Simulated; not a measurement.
# BaNiY2O5, r2SCAN: a self-consistent calculation at fixed positions

Program: an electronic-structure code (development build), plane waves with its own PAW datasets. The cell matches entry 2002505 of the Crystallography Open Database, at 0.988 times its volume per atom.

## Input

Lengths are in Å, energies in eV and positions fractional. Keys for the starting density, mixing and convergence are left out.

```yaml
crystal:
  lattice:
    - [0.0, 5.739255, 0.0]
    - [3.745308, 0.0, 0.0]
    - [1.872654, 2.869627, -5.634742]
  atoms:
    - { symbol: Ba, position: [0.0, 0.0, 0.0] }
    - { symbol: Ni, position: [0.5, 0.5, 0.0] }
    - { symbol: "Y", position: [0.7025, 0.2025, 0.595] }
    - { symbol: "Y", position: [0.2975, 0.7975, 0.405] }
    - { symbol: O, position: [0.111, 0.3512, 0.2976] }
    - { symbol: O, position: [0.5914, 0.3512, 0.2976] }
    - { symbol: O, position: [0.889, 0.6488, 0.7024] }
    - { symbol: O, position: [0.4086, 0.6488, 0.7024] }
    - { symbol: O, position: [0.5, 0.0, 0.0] }
kpoints:
  mp_grid: { grid: [4, 5, 3], shift: [0.0, 0.5, 0.0] }
magnetization:
  spin_polarized: false
scf:
  occupations: { method: fermi_dirac }
  lower_state_search: "off"
hamiltonian:
  pseudopotentials: { kind: paw }
  xc: r2scan
basis:
  ecutwfc: 500
```

## Result

- Free energy: -22385.5833 eV per cell, -2487.2870 eV per atom (its zero depends on the PAW datasets)
- Energy extrapolated to zero smearing: -22385.5107 eV per cell
- Valence electrons: 80
- k-points at the start of the run: 31
- Spin: not polarised

Electrons near each atom are the smooth valence density's integral over a sphere (radii in Å: Ba 1.40, Ni 1.38, Y 1.40, O 0.95). The spheres may overlap, only waves up to 11 Å⁻¹ are summed, and the values aren't ionic charges.

| Atom | Electrons |
|---|---|
| Ba 1 | 7.36 |
| Ni 2 | 18.13 |
| Y 3 | 9.04 |
| Y 4 | 9.04 |
| O 5 | 5.71 |
| O 6 | 5.71 |
| O 7 | 5.71 |
| O 8 | 5.71 |
| O 9 | 5.83 |

Long-wave Fourier components of the smooth valence density, as its integral over the cell times exp(-iG·r), in electrons:

| h k l | d, Å | Re | Im |
|---|---|---|---|
| 0 0 1 | 5.635 | 8.36 | 0.00 |
| 1 0 1 | 5.114 | -20.6 | 0.00 |
| 1 0 0 | 5.114 | -20.6 | 0.00 |
| 0 1 0 | 3.554 | -13.3 | 0.00 |
| 0 1 1 | 3.554 | -13.3 | 0.00 |
| 1 0 2 | 3.143 | -4.99 | 0.00 |
| 1 0 -1 | 3.143 | -4.99 | 0.00 |
| 1 1 1 | 3.136 | 2.77 | 0.00 |
| 1 -1 0 | 3.136 | 2.77 | 0.00 |
| 2 0 1 | 2.870 | 13.1 | 0.00 |
| 0 0 2 | 2.817 | 9.68 | 0.00 |
| 1 1 0 | 2.741 | 19.1 | 0.00 |
| 1 1 2 | 2.741 | 19.1 | 0.00 |
| 1 -1 1 | 2.741 | 19.1 | 0.00 |

This state isn't known to be the ground state.
